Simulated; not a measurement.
# F6CdRb2Na, r2SCAN: a self-consistent calculation at fixed positions

Program: an electronic-structure code (development build), plane waves with its own PAW datasets. The cell is disordered. It was generated, and needn't be a real material.

## Input

Lengths are in Å, energies in eV and positions fractional. Keys for the starting density, mixing and convergence are left out.

```yaml
crystal:
  lattice:
    - [5.399606, -1.524285, 0.380992]
    - [0.025797, 5.723586, 0.485409]
    - [-1.525262, -0.023021, 5.799509]
  atoms:
    - { symbol: F, position: [0.857921, 0.074617, 0.041613] }
    - { symbol: F, position: [0.011529, 0.720743, 0.432473] }
    - { symbol: Cd, position: [0.426424, 0.801634, 0.240675] }
    - { symbol: Rb, position: [0.888793, 0.654422, 0.888969] }
    - { symbol: Rb, position: [0.446765, 0.073578, 0.731781] }
    - { symbol: F, position: [0.397331, 0.585868, 0.929023] }
    - { symbol: F, position: [0.640344, 0.364706, 0.198117] }
    - { symbol: F, position: [0.298094, 0.363708, 0.121696] }
    - { symbol: F, position: [0.648364, 0.556595, 0.444498] }
    - { symbol: Na, position: [0.907329, 0.145909, 0.425859] }
kpoints:
  mp_grid: { grid: [4, 3, 3], shift: [0.0, 0.0, 0.0] }
magnetization:
  spin_polarized: false
scf:
  occupations: { method: methfessel_paxton, width: 0.024 }
  lower_state_search: "off"
hamiltonian:
  pseudopotentials: { kind: paw }
  xc: r2scan
basis:
  ecutwfc: 500
```

## Result

- Free energy: -21167.8253 eV per cell, -2116.7825 eV per atom (its zero depends on the PAW datasets)
- Energy extrapolated to zero smearing: -21167.8246 eV per cell
- Valence electrons: 89
- k-points at the start of the run: 19
- Spin: not polarised

Electrons near each atom are the smooth valence density's integral over a sphere (radii in Å: F 0.96, Cd 1.40, Rb 1.40, Na 1.40). The spheres may overlap, only waves up to 11 Å⁻¹ are summed, and the values aren't ionic charges.

| Atom | Electrons |
|---|---|
| F 1 | 6.67 |
| F 2 | 6.62 |
| Cd 3 | 18.39 |
| Rb 4 | 7.49 |
| Rb 5 | 7.46 |
| F 6 | 6.67 |
| F 7 | 6.63 |
| F 8 | 6.60 |
| F 9 | 6.65 |
| Na 10 | 8.19 |

Long-wave Fourier components of the smooth valence density, as its integral over the cell times exp(-iG·r), in electrons:

| h k l | d, Å | Re | Im |
|---|---|---|---|
| 0 0 1 | 5.898 | 5.66 | -24.7 |
| 0 1 0 | 5.544 | -3.42 | 12.1 |
| 1 0 0 | 5.357 | -14.5 | 3.74 |
| 1 -1 0 | 4.451 | -2.37 | 7.30 |
| 1 0 -1 | 4.335 | -6.89 | -15.9 |
| 0 1 1 | 4.106 | 1.31 | -1.39 |
| 0 1 -1 | 3.976 | -8.56 | -3.83 |
| 1 -1 -1 | 3.867 | -9.53 | 6.10 |
| 1 0 1 | 3.677 | -8.24 | 2.43 |
| 1 1 0 | 3.444 | 14.1 | -6.62 |
| 1 -1 1 | 3.305 | 14.5 | 13.4 |
| 1 1 -1 | 3.091 | 12.2 | 22.1 |
| 0 0 2 | 2.949 | -0.62 | 7.32 |
| 1 1 1 | 2.869 | -10.9 | -5.50 |

This state isn't known to be the ground state.
